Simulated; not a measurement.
# Si2, PBE: a self-consistent calculation at fixed positions

Program: an electronic-structure code (development build), plane waves with its own PAW datasets. The cell is a crystal's, with a point defect. It was generated, and needn't be a real material.

## Input

Lengths are in Å, energies in eV and positions fractional. Keys for the starting density, mixing and convergence are left out.

```yaml
crystal:
  lattice:
    - [-0.015352, 3.258798, -0.045168]
    - [3.33441, -0.015352, 0.001746]
    - [1.657387, 1.677128, -3.998154]
  atoms:
    - { symbol: Si, position: [0.306862, 0.322483, 0.352327] }
    - { symbol: Si, position: [0.675355, 0.671106, 0.668361] }
kpoints:
  mp_grid: { grid: [6, 6, 5], shift: [0.5, 0.5, 0.5] }
magnetization:
  spin_polarized: false
scf:
  occupations: { method: fermi_dirac }
  lower_state_search: "off"
hamiltonian:
  pseudopotentials: { kind: paw }
  xc: pbe
basis:
  ecutwfc: 420
```

## Result

- Free energy: -1270.1838 eV per cell, -635.0919 eV per atom (its zero depends on the PAW datasets)
- Energy extrapolated to zero smearing: -1270.1628 eV per cell
- Valence electrons: 8
- k-points at the start of the run: 90
- Spin: not polarised

Electrons near each atom are the smooth valence density's integral over a sphere (radii in Å: Si 1.40). The spheres may overlap, only waves up to 11 Å⁻¹ are summed, and the values aren't ionic charges.

| Atom | Electrons |
|---|---|
| Si 1 | 3.06 |
| Si 2 | 3.06 |

Long-wave Fourier components of the smooth valence density, as its integral over the cell times exp(-iG·r), in electrons:

| h k l | d, Å | Re | Im |
|---|---|---|---|
| 0 0 1 | 3.975 | -2.07 | 0.13 |
| 0 1 0 | 3.076 | -0.97 | -0.02 |
| 0 1 1 | 3.074 | -1.05 | 0.05 |
| 1 0 1 | 3.044 | -1.16 | 0.01 |
| 1 0 0 | 2.986 | -0.76 | -0.04 |
| 1 -1 0 | 2.341 | 0.68 | 0.02 |
| 1 1 1 | 2.319 | 0.62 | 0.01 |
| 1 0 2 | 2.084 | 0.19 | -0.01 |
| 0 1 -1 | 2.076 | 0.12 | 0.01 |
| 0 1 2 | 2.074 | 0.13 | -0.01 |
| 1 0 -1 | 2.028 | 0.03 | 0.00 |
| 1 1 2 | 2.020 | 0.02 | 0.00 |
| 1 -1 -1 | 1.999 | 0.03 | 0.00 |
| 0 0 2 | 1.988 | 0.22 | -0.03 |

This state isn't known to be the ground state.
